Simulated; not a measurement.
# Tb2Cr2O8, a composed functional: a self-consistent calculation at fixed positions

Program: an electronic-structure code (development build), plane waves with its own PAW datasets. The cell is a known structure type with other elements put in, at an estimated volume. It was generated, and needn't be a real material.

## Input

Lengths are in Å, energies in eV and positions fractional. Keys for the starting density, mixing and convergence are left out.

```yaml
crystal:
  lattice:
    - [-3.54736407, 3.54736407, 3.14706708]
    - [3.54736407, -3.54736407, 3.14706708]
    - [3.54736407, 3.54736407, -3.14706708]
  atoms:
    - { symbol: Tb, position: [0.875, 0.125, 0.75] }
    - { symbol: Tb, position: [0.125, 0.875, 0.25] }
    - { symbol: Cr, position: [0.625, 0.375, 0.25] }
    - { symbol: Cr, position: [0.375, 0.625, 0.75] }
    - { symbol: O, position: [0.6401, 0.2039, 0.4362] }
    - { symbol: O, position: [0.2039, 0.2677, 0.5638] }
    - { symbol: O, position: [0.2677, 0.2039, 0.0638] }
    - { symbol: O, position: [0.2039, 0.6401, 0.9362] }
    - { symbol: O, position: [0.3599, 0.7961, 0.5638] }
    - { symbol: O, position: [0.7961, 0.3599, 0.0638] }
    - { symbol: O, position: [0.7323, 0.7961, 0.9362] }
    - { symbol: O, position: [0.7961, 0.7323, 0.4362] }
kpoints:
  mp_grid: { grid: [4, 4, 4], shift: [0.0, 0.0, 0.0] }
magnetization:
  spin_polarized: false
scf:
  occupations: { method: fermi_dirac, width: 0.0557 }
  lower_state_search: standard
hamiltonian:
  pseudopotentials: { kind: paw }
  xc: { exchange: r2scan, correlation: pbesol }
basis:
  ecutwfc: 500
```

## Result

- Free energy: -31269.8636 eV per cell, -2605.8220 eV per atom (its zero depends on the PAW datasets)
- Energy extrapolated to zero smearing: -31269.7906 eV per cell
- Valence electrons: 114
- k-points at the start of the run: 36 (the crystal's symmetry wasn't imposed)
- Spin: not polarised

Electrons near each atom are the smooth valence density's integral over a sphere (radii in Å: Tb 1.40, Cr 1.40, O 0.95). The spheres may overlap, only waves up to 11 Å⁻¹ are summed, and the values aren't ionic charges.

| Atom | Electrons |
|---|---|
| Tb 1 | 16.80 |
| Tb 2 | 16.80 |
| Cr 3 | 15.99 |
| Cr 4 | 15.99 |
| O 5 | 5.76 |
| O 6 | 5.77 |
| O 7 | 5.76 |
| O 8 | 5.77 |
| O 9 | 5.76 |
| O 10 | 5.77 |
| O 11 | 5.76 |
| O 12 | 5.77 |

Long-wave Fourier components of the smooth valence density, as its integral over the cell times exp(-iG·r), in electrons:

| h k l | d, Å | Re | Im |
|---|---|---|---|
| 0 1 -1 | 4.708 | -3.04 | 0.00 |
| 1 0 0 | 4.708 | 3.04 | 0.00 |
| 1 0 -1 | 4.708 | 3.07 | 0.00 |
| 0 1 0 | 4.708 | 3.07 | 0.00 |
| 1 -1 1 | 3.547 | -51.9 | 0.00 |
| 1 -1 -1 | 3.547 | 51.8 | 0.00 |
| 1 1 -1 | 3.147 | 0.05 | 0.00 |
| 0 1 1 | 2.833 | -6.79 | 0.00 |
| 0 1 -2 | 2.833 | 6.76 | 0.00 |
| 1 0 1 | 2.833 | 6.76 | 0.00 |
| 1 0 -2 | 2.833 | 6.79 | 0.00 |
| 1 -2 0 | 2.833 | 6.79 | 0.00 |
| 1 -2 1 | 2.833 | 6.76 | 0.00 |
| 2 -1 0 | 2.833 | 6.76 | 0.00 |

This state isn't known to be the ground state.
